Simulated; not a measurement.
# AsNa3, r2SCAN: a self-consistent calculation at fixed positions

Program: an electronic-structure code (development build), plane waves with its own PAW datasets. The cell is strained, with displaced atoms. It was generated, and needn't be a real material.

## Input

Lengths are in Å, energies in eV and positions fractional. Keys for the starting density, mixing and convergence are left out.

```yaml
crystal:
  lattice:
    - [0.048038, 3.450454, 3.418761]
    - [3.40359, 0.042934, 3.423865]
    - [3.416736, 3.468705, 0.029788]
  atoms:
    - { symbol: As, position: [0.991724, 0.004872, 0.004582] }
    - { symbol: Na, position: [0.506258, 0.494668, 0.502099] }
    - { symbol: Na, position: [0.263881, 0.256451, 0.244716] }
    - { symbol: Na, position: [0.745747, 0.758044, 0.75293] }
kpoints:
  mp_grid: { grid: [5, 5, 5], shift: [0.5, 0.0, 0.5] }
magnetization:
  spin_polarized: false
scf:
  occupations: { method: gaussian, width: 0.2796 }
  lower_state_search: "off"
hamiltonian:
  pseudopotentials: { kind: paw }
  xc: r2scan
basis:
  ecutwfc: 500
```

## Result

- Free energy: -9332.3407 eV per cell, -2333.0852 eV per atom (its zero depends on the PAW datasets)
- Energy extrapolated to zero smearing: -9332.3407 eV per cell
- Valence electrons: 42
- k-points at the start of the run: 63
- Spin: not polarised

Electrons near each atom are the smooth valence density's integral over a sphere (radii in Å: As 1.40, Na 1.40). The spheres may overlap, only waves up to 11 Å⁻¹ are summed, and the values aren't ionic charges.

| Atom | Electrons |
|---|---|
| As 1 | 14.11 |
| Na 2 | 8.26 |
| Na 3 | 8.40 |
| Na 4 | 8.39 |

Long-wave Fourier components of the smooth valence density, as the integral over the cell of the density times exp(-iG·r), in electrons:

| h k l | d, Å | Re | Im |
|---|---|---|---|
| 1 1 1 | 3.984 | 5.08 | 0.03 |
| 0 0 1 | 3.938 | 5.02 | -0.25 |
| 0 1 0 | 3.918 | 4.69 | -0.61 |
| 1 0 0 | 3.910 | 3.77 | 0.94 |
| 1 0 1 | 3.438 | 4.00 | 0.21 |
| 1 1 0 | 3.406 | 4.01 | 1.25 |
| 0 1 1 | 3.386 | 3.92 | 0.02 |
| 1 1 2 | 2.434 | 26.6 | -1.24 |
| 2 1 1 | 2.428 | 26.4 | -1.15 |
| 1 2 1 | 2.414 | 26.4 | -1.60 |
| 0 1 -1 | 2.411 | 26.4 | -0.37 |
| 1 -1 0 | 2.391 | 26.2 | 0.44 |
| 1 0 -1 | 2.389 | 26.2 | 0.07 |
| 2 1 2 | 2.085 | 1.20 | 0.57 |

This state isn't known to be the ground state.
